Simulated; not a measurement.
# Ni2Si2Nb2, PBE: a self-consistent calculation at fixed positions

Program: an electronic-structure code (development build), plane waves with its own PAW datasets. The cell is a known structure type with other elements put in, then strained and with its atoms displaced. It was generated, and needn't be a real material.

## Input

Lengths are in Å, energies in eV and positions fractional. Keys for the starting density, mixing and convergence are left out.

```yaml
crystal:
  lattice:
    - [3.487326, 0.006312, -0.000521]
    - [1.730673, -7.198063, 0.012462]
    - [0.000496, 0.005893, -3.343979]
  atoms:
    - { symbol: Ni, position: [0.29672, 0.415398, 0.74248] }
    - { symbol: Ni, position: [0.707753, 0.591158, 0.247027] }
    - { symbol: Si, position: [0.456646, 0.085381, 0.747554] }
    - { symbol: Si, position: [0.535726, 0.918007, 0.245504] }
    - { symbol: Nb, position: [0.102115, 0.801775, 0.749222] }
    - { symbol: Nb, position: [0.911398, 0.196561, 0.260779] }
kpoints:
  mp_grid: { grid: [5, 3, 5], shift: [0.5, 0.5, 0.0] }
magnetization:
  spin_polarized: false
scf:
  occupations: { method: fermi_dirac }
  lower_state_search: "off"
hamiltonian:
  pseudopotentials: { kind: paw }
  xc: pbe
basis:
  ecutwfc: 420
```

## Result

- Free energy: -22055.9682 eV per cell, -3675.9947 eV per atom (its zero depends on the PAW datasets)
- Energy extrapolated to zero smearing: -22055.8951 eV per cell
- Valence electrons: 70
- k-points at the start of the run: 38
- Spin: not polarised

Electrons near each atom are the smooth valence density's integral over a sphere (radii in Å: Ni 1.38, Si 1.40, Nb 1.40). The spheres may overlap, only waves up to 11 Å⁻¹ are summed, and the values aren't ionic charges.

| Atom | Electrons |
|---|---|
| Ni 1 | 17.55 |
| Ni 2 | 17.57 |
| Si 3 | 4.65 |
| Si 4 | 4.66 |
| Nb 5 | 11.52 |
| Nb 6 | 11.52 |

Long-wave Fourier components of the smooth valence density, as its integral over the cell times exp(-iG·r), in electrons:

| h k l | d, Å | Re | Im |
|---|---|---|---|
| 0 1 0 | 7.201 | -16.0 | 0.58 |
| 0 2 0 | 3.601 | 2.17 | -0.73 |
| 1 0 0 | 3.392 | 1.83 | -0.51 |
| 1 1 0 | 3.387 | 1.67 | -0.25 |
| 0 0 1 | 3.344 | -0.95 | 0.00 |
| 0 1 -1 | 3.037 | -2.39 | 1.28 |
| 0 1 1 | 3.029 | 2.78 | 0.54 |
| 1 -1 0 | 2.826 | 14.9 | 0.24 |
| 1 2 0 | 2.817 | 14.2 | -0.97 |
| 0 2 -1 | 2.455 | 27.4 | -1.27 |
| 0 2 1 | 2.446 | -27.1 | 0.33 |
| 0 3 0 | 2.400 | -6.37 | -0.27 |
| 1 0 1 | 2.383 | 28.4 | 0.06 |
| 1 1 -1 | 2.380 | 28.7 | -1.59 |

This state isn't known to be the ground state.
